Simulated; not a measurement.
# S6IrAl2, r2SCAN: a self-consistent calculation at fixed positions

Program: an electronic-structure code (development build), plane waves with its own PAW datasets. The cell is a known structure type with other elements put in, at an estimated volume. It was generated, and needn't be a real material.

## Input

Lengths are in Å, energies in eV and positions fractional. Keys for the starting density, mixing and convergence are left out.

```yaml
crystal:
  lattice:
    - [0.0, 3.269047, 0.0]
    - [5.888182, -1.634524, 0.0]
    - [-1.571201, 1.634524, -8.978041]
  atoms:
    - { symbol: S, position: [0.01129, 0.78154, 0.75896] }
    - { symbol: S, position: [0.98871, 0.21846, 0.24104] }
    - { symbol: Ir, position: [0.0, 0.0, 0.0] }
    - { symbol: S, position: [0.78096, 0.68914, 0.12722] }
    - { symbol: S, position: [0.21904, 0.31086, 0.87278] }
    - { symbol: Al, position: [0.31514, 0.92395, 0.29367] }
    - { symbol: Al, position: [0.68486, 0.07605, 0.70633] }
    - { symbol: S, position: [0.34127, 0.22245, 0.53991] }
    - { symbol: S, position: [0.65873, 0.77755, 0.46009] }
kpoints:
  mp_grid: { grid: [6, 3, 2], shift: [0.5, 0.5, 0.5] }
magnetization:
  spin_polarized: false
scf:
  occupations: { method: fermi_dirac }
  lower_state_search: "off"
hamiltonian:
  pseudopotentials: { kind: paw }
  xc: r2scan
basis:
  ecutwfc: 500
```

## Result

- Free energy: -18466.0333 eV per cell, -2051.7815 eV per atom (its zero depends on the PAW datasets)
- Energy extrapolated to zero smearing: -18465.9014 eV per cell
- Valence electrons: 59
- k-points at the start of the run: 18
- Spin: not polarised

Electrons near each atom are the smooth valence density's integral over a sphere (radii in Å: S 1.32, Ir 1.40, Al 1.40). The spheres may overlap, only waves up to 11 Å⁻¹ are summed, and the values aren't ionic charges.

| Atom | Electrons |
|---|---|
| S 1 | 5.35 |
| S 2 | 5.35 |
| Ir 3 | 16.01 |
| S 4 | 5.33 |
| S 5 | 5.33 |
| Al 6 | 2.17 |
| Al 7 | 2.17 |
| S 8 | 5.18 |
| S 9 | 5.18 |

Long-wave Fourier components of the smooth valence density, as its integral over the cell times exp(-iG·r), in electrons:

| h k l | d, Å | Re | Im |
|---|---|---|---|
| 0 0 1 | 8.978 | 12.2 | 0.00 |
| 0 1 0 | 5.800 | 17.6 | 0.00 |
| 0 1 -1 | 5.307 | 8.65 | 0.00 |
| 0 1 1 | 4.529 | 9.62 | 0.00 |
| 0 0 2 | 4.489 | 9.67 | 0.00 |
| 0 1 -2 | 3.889 | 8.38 | 0.00 |
| 0 1 2 | 3.286 | 11.3 | 0.00 |
| 1 0 0 | 3.124 | 13.5 | 0.00 |
| 1 -1 1 | 3.124 | 13.5 | 0.00 |
| 1 0 1 | 3.075 | 18.6 | 0.00 |
| 1 -1 0 | 3.075 | 18.6 | 0.00 |
| 0 0 3 | 2.993 | 2.07 | 0.00 |
| 0 2 -1 | 2.910 | 14.4 | 0.00 |
| 0 2 0 | 2.900 | -2.49 | 0.00 |

This state isn't known to be the ground state.
